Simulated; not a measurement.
# F6TiK2, r2SCAN: a self-consistent calculation at fixed positions

Program: an electronic-structure code (development build), plane waves with its own PAW datasets. The cell is a slab in vacuum. It was generated, and needn't be a real material.

## Input

Lengths are in Å, energies in eV and positions fractional. Keys for the starting density, mixing and convergence are left out.

```yaml
crystal:
  lattice:
    - [5.510302, 0.0, 0.0]
    - [-2.626692, -6.736755, 0.0]
    - [0.0, 0.0, 19.35242799]
  atoms:
    - { symbol: F, position: [0.060314, 0.676449, 0.47535808], spin: 0.0 }
    - { symbol: F, position: [0.939146, 0.918163, 0.55833257], spin: 0.0 }
    - { symbol: F, position: [0.624519, 0.695914, 0.48300763], spin: 0.0 }
    - { symbol: F, position: [0.783185, 0.068091, 0.44358645], spin: 0.0 }
    - { symbol: F, position: [0.241525, 0.072098, 0.43922137], spin: 0.0 }
    - { symbol: F, position: [0.688844, 0.365126, 0.52502653], spin: 0.0 }
    - { symbol: Ti, position: [0.7717, 0.632578, 0.55165233], spin: 1.0 }
    - { symbol: K, position: [0.142518, 0.331964, 0.54027142], spin: 0.0 }
    - { symbol: K, position: [0.459838, 0.970714, 0.56077863], spin: 0.0 }
kpoints:
  mp_grid: { grid: [4, 3, 1], shift: [0.5, 0.0, 0.0] }
magnetization:
  spin_polarized: true
scf:
  occupations: { method: fermi_dirac }
hamiltonian:
  pseudopotentials: { kind: paw }
  xc: r2scan
efield:
  axis: 3
  dipole_correction: true
basis:
  ecutwfc: 500
```

## Result

- Free energy: -10449.2085 eV per cell, -1161.0232 eV per atom (its zero depends on the PAW datasets)
- Energy extrapolated to zero smearing: -10449.1898 eV per cell
- Valence electrons: 72
- k-points at the start of the run: 6
- Spin: collinear
- Total spin moment of the cell: about 0.0 μB

Electrons near each atom are the smooth valence density's integral over a sphere (radii in Å: F 0.96, Ti 1.40, K 1.40). The spheres may overlap, only waves up to 11 Å⁻¹ are summed, and the values aren't ionic charges. The spin moments are the program's own, from other spheres that don't overlap.

| Atom | Electrons | Spin moment, μB |
|---|---|---|
| F 1 | 6.62 | 0.04 |
| F 2 | 6.72 | -0.01 |
| F 3 | 6.72 | -0.02 |
| F 4 | 6.48 | -0.51 |
| F 5 | 6.45 | -0.57 |
| F 6 | 6.72 | -0.01 |
| Ti 7 | 11.81 | 0.30 |
| K 8 | 7.81 | 0.01 |
| K 9 | 7.81 | 0.01 |

Long-wave Fourier components of the smooth valence density, as its integral over the cell times exp(-iG·r), in electrons:

| h k l | d, Å | Re | Im |
|---|---|---|---|
| 0 0 1 | 19.352 | -68.1 | 5.60 |
| 0 0 2 | 9.676 | 57.2 | -9.92 |
| 0 1 0 | 6.737 | 5.32 | 7.32 |
| 0 0 3 | 6.451 | -41.8 | 12.3 |
| 0 1 1 | 6.362 | -6.38 | -9.77 |
| 0 1 -1 | 6.362 | -1.97 | -4.36 |
| 0 1 2 | 5.529 | 4.57 | 11.4 |
| 0 1 -2 | 5.529 | -2.67 | 1.41 |
| 1 0 0 | 5.134 | 5.70 | 12.8 |
| 1 -1 0 | 5.066 | 8.10 | -8.89 |
| 1 0 1 | 4.962 | -8.43 | -12.7 |
| 1 0 -1 | 4.962 | -2.48 | -12.0 |
| 1 -1 1 | 4.901 | -5.76 | 9.91 |
| 1 -1 -1 | 4.901 | -9.36 | 6.97 |

This state isn't known to be the ground state.
